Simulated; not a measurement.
# W2Cu2S8Sn3, r2SCAN: a self-consistent calculation at fixed positions

Program: an electronic-structure code (development build), plane waves with its own PAW datasets. The cell is a crystal's, with a point defect. It was generated, and needn't be a real material.

## Input

Lengths are in Å, energies in eV and positions fractional. Keys for the starting density, mixing and convergence are left out.

```yaml
crystal:
  lattice:
    - [3.690732, -0.123907, -0.067548]
    - [2.055135, -6.308342, -0.110897]
    - [0.234128, -0.157897, -14.000859]
  atoms:
    - { symbol: W, position: [0.136857, 0.764352, 0.748261] }
    - { symbol: W, position: [0.920208, 0.218646, 0.241623] }
    - { symbol: Cu, position: [0.8103, 0.335945, 0.74533] }
    - { symbol: Cu, position: [0.171172, 0.661543, 0.255257] }
    - { symbol: S, position: [0.266097, 0.478919, 0.394784] }
    - { symbol: S, position: [0.699088, 0.537711, 0.883084] }
    - { symbol: S, position: [0.747418, 0.54251, 0.607134] }
    - { symbol: S, position: [0.25212, 0.471278, 0.106346] }
    - { symbol: Sn, position: [0.367046, 0.269308, 0.932392] }
    - { symbol: Sn, position: [0.667392, 0.737258, 0.068564] }
    - { symbol: Sn, position: [0.356055, 0.266163, 0.560941] }
    - { symbol: S, position: [0.422214, 0.144732, 0.74946] }
    - { symbol: S, position: [0.583998, 0.864606, 0.251578] }
    - { symbol: S, position: [0.986088, 0.993752, 0.008672] }
    - { symbol: S, position: [0.01726, 0.989126, 0.493034] }
kpoints:
  mp_grid: { grid: [5, 3, 2], shift: [0.0, 0.0, 0.0] }
magnetization:
  spin_polarized: false
scf:
  occupations: { method: fermi_dirac }
  lower_state_search: "off"
hamiltonian:
  pseudopotentials: { kind: paw }
  xc: r2scan
total_charge: -1
basis:
  ecutwfc: 500
```

## Result

- Free energy: -59401.5765 eV per cell, -3960.1051 eV per atom (its zero depends on the PAW datasets)
- Energy extrapolated to zero smearing: -59401.3708 eV per cell
- Valence electrons: 157
- k-points at the start of the run: 16
- Spin: not polarised

Electrons near each atom are the smooth valence density's integral over a sphere (radii in Å: W 1.40, Cu 1.40, S 1.32, Sn 1.40). The spheres may overlap, only waves up to 11 Å⁻¹ are summed, and the values aren't ionic charges.

| Atom | Electrons |
|---|---|
| W 1 | 11.84 |
| W 2 | 11.77 |
| Cu 3 | 19.07 |
| Cu 4 | 18.91 |
| S 5 | 5.21 |
| S 6 | 5.44 |
| S 7 | 5.34 |
| S 8 | 5.48 |
| Sn 9 | 12.28 |
| Sn 10 | 12.39 |
| Sn 11 | 12.19 |
| S 12 | 5.52 |
| S 13 | 5.45 |
| S 14 | 5.43 |
| S 15 | 5.12 |

Long-wave Fourier components of the smooth valence density, as its integral over the cell times exp(-iG·r), in electrons:

| h k l | d, Å | Re | Im |
|---|---|---|---|
| 0 0 1 | 13.992 | 11.0 | 4.76 |
| 0 0 2 | 6.996 | -30.7 | -9.88 |
| 0 1 0 | 6.235 | -21.8 | -10.5 |
| 0 1 1 | 5.742 | 26.0 | 7.03 |
| 0 1 -1 | 5.649 | -26.3 | 11.8 |
| 0 1 2 | 4.706 | 18.2 | -7.28 |
| 0 0 3 | 4.664 | 2.92 | 7.68 |
| 0 1 -2 | 4.605 | 6.34 | -6.96 |
| 0 1 3 | 3.774 | 8.15 | 4.66 |
| 0 1 -3 | 3.696 | -10.6 | 6.16 |
| 1 1 0 | 3.598 | 8.77 | 8.37 |
| 1 1 1 | 3.518 | 6.74 | -2.79 |
| 0 0 4 | 3.498 | 46.1 | -8.02 |
| 1 0 0 | 3.470 | 9.12 | -7.67 |

This state isn't known to be the ground state.
